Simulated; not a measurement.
# C4Pr2B4H, PBE: a self-consistent calculation at fixed positions

Program: an electronic-structure code (development build), plane waves with its own PAW datasets. The cell is a crystal's, with a point defect. It was generated, and needn't be a real material.

## Input

Lengths are in Å, energies in eV and positions fractional. Keys for the starting density, mixing and convergence are left out.

```yaml
crystal:
  lattice:
    - [5.485278, 0.018988, -0.041198]
    - [0.018988, 5.537185, -0.07377]
    - [-0.029206, -0.052296, 3.895789]
  atoms:
    - { symbol: C, position: [0.159228, 0.657471, 0.48527] }
    - { symbol: C, position: [0.343335, 0.150353, 0.534615] }
    - { symbol: C, position: [0.84991, 0.340151, 0.514657] }
    - { symbol: C, position: [0.674728, 0.842785, 0.509891] }
    - { symbol: Pr, position: [0.000603, 0.000302, 0.9961] }
    - { symbol: Pr, position: [0.509255, 0.499573, 0.989664] }
    - { symbol: B, position: [0.367798, 0.877256, 0.523995] }
    - { symbol: B, position: [0.13212, 0.350175, 0.517931] }
    - { symbol: B, position: [0.634072, 0.140052, 0.480596] }
    - { symbol: B, position: [0.890052, 0.650614, 0.511392] }
    - { symbol: H, position: [0.503267, 0.003363, 0.921709] }
kpoints:
  mp_grid: { grid: [4, 3, 5], shift: [0.5, 0.5, 0.5] }
magnetization:
  spin_polarized: false
scf:
  occupations: { method: fermi_dirac }
  lower_state_search: "off"
hamiltonian:
  pseudopotentials: { kind: paw }
  xc: pbe
basis:
  ecutwfc: 420
```

## Result

- Free energy: -15513.4113 eV per cell, -1410.3101 eV per atom (its zero depends on the PAW datasets)
- Energy extrapolated to zero smearing: -15513.0117 eV per cell
- Valence electrons: 55
- k-points at the start of the run: 30
- Spin: not polarised

Electrons near each atom are the smooth valence density's integral over a sphere (radii in Å: C 1.06, Pr 1.40, B 1.15, H 0.66). The spheres may overlap, only waves up to 11 Å⁻¹ are summed, and the values aren't ionic charges.

| Atom | Electrons |
|---|---|
| C 1 | 4.16 |
| C 2 | 4.28 |
| C 3 | 4.13 |
| C 4 | 4.09 |
| Pr 5 | 10.46 |
| Pr 6 | 10.41 |
| B 7 | 3.57 |
| B 8 | 3.58 |
| B 9 | 3.51 |
| B 10 | 3.71 |
| H 11 | 0.55 |

Long-wave Fourier components of the smooth valence density, as the integral over the cell of the density times exp(-iG·r), in electrons:

| h k l | d, Å | Re | Im |
|---|---|---|---|
| 0 1 0 | 5.536 | 1.51 | -0.17 |
| 1 0 0 | 5.485 | -0.18 | 0.43 |
| 1 1 0 | 3.909 | 7.52 | -0.01 |
| 0 0 1 | 3.894 | -3.26 | 2.26 |
| 1 -1 0 | 3.883 | 7.71 | -0.67 |
| 0 1 -1 | 3.226 | -0.15 | -0.39 |
| 1 0 -1 | 3.198 | -1.40 | 1.13 |
| 1 0 1 | 3.153 | -0.88 | -0.38 |
| 0 1 1 | 3.146 | 0.79 | 0.32 |
| 1 1 -1 | 2.800 | 13.7 | 0.08 |
| 0 2 0 | 2.768 | 5.99 | -0.12 |
| 1 -1 1 | 2.761 | 14.1 | 0.22 |
| 2 0 0 | 2.742 | 6.31 | -0.30 |
| 1 -1 -1 | 2.739 | 13.3 | -0.59 |

This state isn't known to be the ground state. Spin polarisation was switched off, and a magnetic state may lie much lower.
